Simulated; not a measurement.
# Cs2FeF6Na, r2SCAN0: a self-consistent calculation at fixed positions

Program: an electronic-structure code (development build), plane waves with its own PAW datasets. The cell matches entry 1540079 of the Crystallography Open Database, at 0.979 times its volume per atom.

## Input

Lengths are in Å, energies in eV and positions fractional. Keys for the starting density, mixing and convergence are left out.

```yaml
crystal:
  lattice:
    - [0.0, 4.338011, 4.338011]
    - [4.338011, 0.0, 4.338011]
    - [4.338011, 4.338011, 0.0]
  atoms:
    - { symbol: Cs, position: [0.25, 0.25, 0.25] }
    - { symbol: Cs, position: [0.75, 0.75, 0.75] }
    - { symbol: Fe, position: [0.0, 0.0, 0.0] }
    - { symbol: F, position: [0.7769, 0.2231, 0.2231] }
    - { symbol: F, position: [0.2231, 0.7769, 0.2231] }
    - { symbol: F, position: [0.2231, 0.7769, 0.7769] }
    - { symbol: F, position: [0.7769, 0.2231, 0.7769] }
    - { symbol: F, position: [0.2231, 0.2231, 0.7769] }
    - { symbol: F, position: [0.7769, 0.7769, 0.2231] }
    - { symbol: Na, position: [0.5, 0.5, 0.5] }
kpoints:
  mp_grid: { grid: [2, 2, 2], shift: [0, 0, 0] }
magnetization:
  spin_polarized: false
scf:
  occupations: { method: fermi_dirac }
hamiltonian:
  pseudopotentials: { kind: paw }
  xc: r2scan0
basis:
  ecutwfc: 500
```

## Result

The hybrid ran on the mesh above. Its free energy and density were then corrected to a 4×4×4 mesh, by adding the change that an r2SCAN run showed between the two meshes.

- Free energy: -22208.6472 eV per cell, -2220.8647 eV per atom (its zero depends on the PAW datasets)
- Valence electrons: 85
- k-points at the start of the run: 3
- Spin: not polarised

Electrons near each atom are the smooth valence density's integral over a sphere (radii in Å: Cs 1.40, Fe 1.40, F 0.96, Na 1.40). The spheres may overlap, only waves up to 11 Å⁻¹ are summed, and the values aren't ionic charges.

| Atom | Electrons |
|---|---|
| Cs 1 | 6.71 |
| Cs 2 | 6.71 |
| Fe 3 | 16.21 |
| F 4 | 6.75 |
| F 5 | 6.75 |
| F 6 | 6.75 |
| F 7 | 6.75 |
| F 8 | 6.75 |
| F 9 | 6.75 |
| Na 10 | 8.24 |

Long-wave Fourier components of the smooth valence density, as the integral over the cell of the density times exp(-iG·r), in electrons:

| h k l | d, Å | Re | Im |
|---|---|---|---|
| 0 0 1 | 5.009 | 12.5 | 0.00 |
| 0 1 0 | 5.009 | 12.5 | 0.00 |
| 1 0 0 | 5.009 | 12.5 | 0.00 |
| 1 1 1 | 5.009 | 12.5 | 0.00 |
| 0 1 1 | 4.338 | 23.7 | 0.00 |
| 1 0 1 | 4.338 | 23.7 | 0.00 |
| 1 1 0 | 4.338 | 23.7 | 0.00 |
| 0 1 -1 | 3.067 | 14.3 | 0.00 |
| 1 0 -1 | 3.067 | 14.3 | 0.00 |
| 1 1 2 | 3.067 | 14.3 | 0.00 |
| 1 2 1 | 3.067 | 14.3 | 0.00 |
| 1 -1 0 | 3.067 | 14.3 | 0.00 |
| 2 1 1 | 3.067 | 14.3 | 0.00 |
| 1 1 -1 | 2.616 | 2.50 | 0.00 |

This state isn't known to be the ground state. Spin polarisation was switched off, and a magnetic state may lie much lower.
